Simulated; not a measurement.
# TaF3, r2SCAN: a self-consistent calculation at fixed positions

Program: an electronic-structure code (development build), plane waves with its own PAW datasets. The cell matches entry 2311073 of the Crystallography Open Database, at 1.050 times its volume per atom.

## Input

Lengths are in Å, energies in eV and positions fractional. Keys for the starting density, mixing and convergence are left out.

```yaml
crystal:
  lattice:
    - [3.964994, 0.0, 0.0]
    - [0.0, 3.964994, 0.0]
    - [0.0, 0.0, 3.964994]
  atoms:
    - { symbol: Ta, position: [0.0, 0.0, 0.0] }
    - { symbol: F, position: [0.5, 0.0, 0.0] }
    - { symbol: F, position: [0.0, 0.5, 0.0] }
    - { symbol: F, position: [0.0, 0.0, 0.5] }
kpoints:
  mp_grid: { grid: [5, 5, 5], shift: [0.0, 0.0, 0.0] }
magnetization:
  spin_polarized: false
scf:
  occupations: { method: fermi_dirac }
  lower_state_search: "off"
hamiltonian:
  pseudopotentials: { kind: paw }
  xc: r2scan
basis:
  ecutwfc: 500
```

## Result

- Free energy: -12375.0162 eV per cell, -3093.7540 eV per atom (its zero depends on the PAW datasets)
- Energy extrapolated to zero smearing: -12374.9734 eV per cell
- Valence electrons: 34
- k-points at the start of the run: 10
- Spin: not polarised

Electrons near each atom are the smooth valence density's integral over a sphere (radii in Å: Ta 1.40, F 0.96). The spheres may overlap, only waves up to 11 Å⁻¹ are summed, and the values aren't ionic charges.

| Atom | Electrons |
|---|---|
| Ta 1 | 11.94 |
| F 2 | 6.84 |
| F 3 | 6.84 |
| F 4 | 6.84 |

Long-wave Fourier components of the smooth valence density, as its integral over the cell times exp(-iG·r), in electrons:

| h k l | d, Å | Re | Im |
|---|---|---|---|
| 0 0 1 | 3.965 | 14.6 | 0.00 |
| 0 1 0 | 3.965 | 14.6 | 0.00 |
| 1 0 0 | 3.965 | 14.6 | 0.00 |
| 0 1 1 | 2.804 | 0.82 | 0.00 |
| 0 1 -1 | 2.804 | 0.82 | 0.00 |
| 1 0 1 | 2.804 | 0.82 | 0.00 |
| 1 0 -1 | 2.804 | 0.82 | 0.00 |
| 1 1 0 | 2.804 | 0.82 | 0.00 |
| 1 -1 0 | 2.804 | 0.82 | 0.00 |
| 1 1 1 | 2.289 | -9.06 | 0.00 |
| 1 1 -1 | 2.289 | -9.06 | 0.00 |
| 1 -1 1 | 2.289 | -9.06 | 0.00 |
| 1 -1 -1 | 2.289 | -9.06 | 0.00 |
| 0 0 2 | 1.982 | 15.4 | 0.00 |

This state isn't known to be the ground state.
